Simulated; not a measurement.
# Sb4Hg2CdS9, a composed functional: a self-consistent calculation at fixed positions

Program: an electronic-structure code (development build), plane waves with its own PAW datasets. The cell is a known structure type with other elements put in, then strained and with its atoms displaced. It was generated, and needn't be a real material.

## Input

Lengths are in Å, energies in eV and positions fractional. Keys for the starting density, mixing and convergence are left out.

```yaml
crystal:
  lattice:
    - [0.019488, 3.806969, 0.00796]
    - [6.412805, -1.871524, -0.098117]
    - [2.749321, -0.017006, -15.126311]
  atoms:
    - { symbol: Sb, position: [0.829791, 0.49049, 0.885751] }
    - { symbol: Sb, position: [0.331611, 0.527524, 0.133348] }
    - { symbol: Sb, position: [0.335832, 0.714609, 0.566689] }
    - { symbol: Sb, position: [0.699031, 0.31211, 0.431122] }
    - { symbol: Hg, position: [0.047772, 0.079844, 0.678274] }
    - { symbol: Hg, position: [0.990962, 0.887199, 0.323056] }
    - { symbol: Cd, position: [0.046113, 0.001338, 0.987319] }
    - { symbol: S, position: [0.636459, 0.292873, 0.03963] }
    - { symbol: S, position: [0.409806, 0.751959, 0.968018] }
    - { symbol: S, position: [0.148579, 0.218992, 0.853499] }
    - { symbol: S, position: [0.90004, 0.748736, 0.158881] }
    - { symbol: S, position: [0.015101, 0.975306, 0.499205] }
    - { symbol: S, position: [0.638693, 0.433465, 0.61809] }
    - { symbol: S, position: [0.265903, 0.569043, 0.386302] }
    - { symbol: S, position: [0.466775, 0.806743, 0.711762] }
    - { symbol: S, position: [0.544394, 0.167557, 0.294401] }
kpoints:
  mp_grid: { grid: [5, 3, 2], shift: [0.5, 0.5, 0.0] }
magnetization:
  spin_polarized: false
scf:
  occupations: { method: fermi_dirac, width: 0.123 }
  lower_state_search: "off"
hamiltonian:
  pseudopotentials: { kind: paw }
  xc:
    exchange: { pbe: { weight: 1.0, kappa: 0.755, mu: 0.2478 } }
    correlation: pbe
basis:
  ecutwfc: 420
```

## Result

- Free energy: -70182.1944 eV per cell, -4386.3871 eV per atom (its zero depends on the PAW datasets)
- Energy extrapolated to zero smearing: -70182.1521 eV per cell
- Valence electrons: 174
- k-points at the start of the run: 16
- Spin: not polarised

Electrons near each atom are the smooth valence density's integral over a sphere (radii in Å: Sb 1.40, Hg 1.40, Cd 1.40, S 1.32). The spheres may overlap, only waves up to 11 Å⁻¹ are summed, and the values aren't ionic charges.

| Atom | Electrons |
|---|---|
| Sb 1 | 12.91 |
| Sb 2 | 13.02 |
| Sb 3 | 13.11 |
| Sb 4 | 13.07 |
| Hg 5 | 18.52 |
| Hg 6 | 18.57 |
| Cd 7 | 18.90 |
| S 8 | 5.31 |
| S 9 | 5.35 |
| S 10 | 5.40 |
| S 11 | 5.43 |
| S 12 | 5.36 |
| S 13 | 5.28 |
| S 14 | 5.40 |
| S 15 | 5.35 |
| S 16 | 5.36 |

Long-wave Fourier components of the smooth valence density, as its integral over the cell times exp(-iG·r), in electrons:

| h k l | d, Å | Re | Im |
|---|---|---|---|
| 0 0 1 | 15.084 | -2.94 | -0.17 |
| 0 0 2 | 7.542 | 17.1 | 3.47 |
| 0 1 0 | 6.302 | 13.4 | 6.29 |
| 0 1 1 | 6.261 | 4.14 | 3.37 |
| 0 1 -1 | 5.452 | -15.0 | -7.33 |
| 0 1 2 | 5.374 | 3.92 | 0.40 |
| 0 0 3 | 5.028 | 31.3 | 6.26 |
| 0 1 -2 | 4.433 | -14.4 | -2.98 |
| 0 1 3 | 4.363 | 33.5 | 3.60 |
| 0 0 4 | 3.771 | -16.0 | 10.3 |
| 1 0 0 | 3.655 | 27.8 | -7.58 |
| 1 -1 0 | 3.634 | 23.1 | -10.4 |
| 0 1 -3 | 3.605 | 62.1 | -2.99 |
| 1 0 1 | 3.595 | 10.5 | 2.76 |

This state isn't known to be the ground state.
